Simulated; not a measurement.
# Au2Br6Cs2, PBE: a self-consistent calculation at fixed positions

Program: an electronic-structure code (development build), plane waves with its own PAW datasets. The cell is strained, with displaced atoms. It was generated, and needn't be a real material.

## Input

Lengths are in Å, energies in eV and positions fractional. Keys for the starting density, mixing and convergence are left out.

```yaml
crystal:
  lattice:
    - [-0.039486, 7.657502, -0.01607]
    - [7.763361, -0.039486, 0.04078]
    - [3.832222, 3.820717, -5.597888]
  atoms:
    - { symbol: Au, position: [0.99535, 0.001095, 0.004993] }
    - { symbol: Au, position: [0.499366, 0.499758, 0.001862] }
    - { symbol: Br, position: [0.228346, 0.223835, 0.996535] }
    - { symbol: Br, position: [0.218012, 0.771995, 0.005778] }
    - { symbol: Br, position: [0.78362, 0.773814, 0.997517] }
    - { symbol: Br, position: [0.783709, 0.229213, 0.993959] }
    - { symbol: Br, position: [0.716947, 0.708163, 0.573474] }
    - { symbol: Br, position: [0.283924, 0.283727, 0.428729] }
    - { symbol: Cs, position: [0.749813, 0.247946, 0.505762] }
    - { symbol: Cs, position: [0.251405, 0.753947, 0.494268] }
kpoints:
  mp_grid: { grid: [3, 3, 3], shift: [0.0, 0.0, 0.5] }
magnetization:
  spin_polarized: false
scf:
  occupations: { method: fermi_dirac, width: 0.0258 }
  lower_state_search: "off"
hamiltonian:
  pseudopotentials: { kind: paw }
  xc: pbe
basis:
  ecutwfc: 420
```

## Result

- Free energy: -54348.0826 eV per cell, -5434.8083 eV per atom (its zero depends on the PAW datasets)
- Energy extrapolated to zero smearing: -54348.0826 eV per cell
- Valence electrons: 98
- k-points at the start of the run: 14
- Spin: not polarised

Electrons near each atom are the smooth valence density's integral over a sphere (radii in Å: Au 1.40, Br 1.40, Cs 1.40). The spheres may overlap, only waves up to 11 Å⁻¹ are summed, and the values aren't ionic charges.

| Atom | Electrons |
|---|---|
| Au 1 | 17.99 |
| Au 2 | 17.87 |
| Br 3 | 6.13 |
| Br 4 | 6.10 |
| Br 5 | 6.13 |
| Br 6 | 6.13 |
| Br 7 | 6.16 |
| Br 8 | 6.16 |
| Cs 9 | 6.68 |
| Cs 10 | 6.68 |

Long-wave Fourier components of the smooth valence density, as its integral over the cell times exp(-iG·r), in electrons:

| h k l | d, Å | Re | Im |
|---|---|---|---|
| 0 1 0 | 6.415 | 0.82 | -0.20 |
| 0 1 1 | 6.353 | 1.47 | -0.47 |
| 1 0 1 | 6.337 | 0.68 | 0.07 |
| 1 0 0 | 6.313 | 1.79 | 0.33 |
| 0 0 1 | 5.610 | 32.0 | -0.42 |
| 1 -1 0 | 5.479 | 31.3 | -0.18 |
| 1 1 1 | 5.424 | 31.3 | 0.07 |
| 1 -1 1 | 3.940 | 30.1 | 0.01 |
| 1 1 0 | 3.908 | 29.9 | 0.29 |
| 1 -1 -1 | 3.900 | 29.9 | 0.82 |
| 1 1 2 | 3.891 | 29.9 | -1.09 |
| 0 2 1 | 3.881 | 29.4 | -0.71 |
| 2 0 1 | 3.829 | 29.4 | 0.66 |
| 0 1 -1 | 3.383 | 5.73 | 0.28 |

This state isn't known to be the ground state.
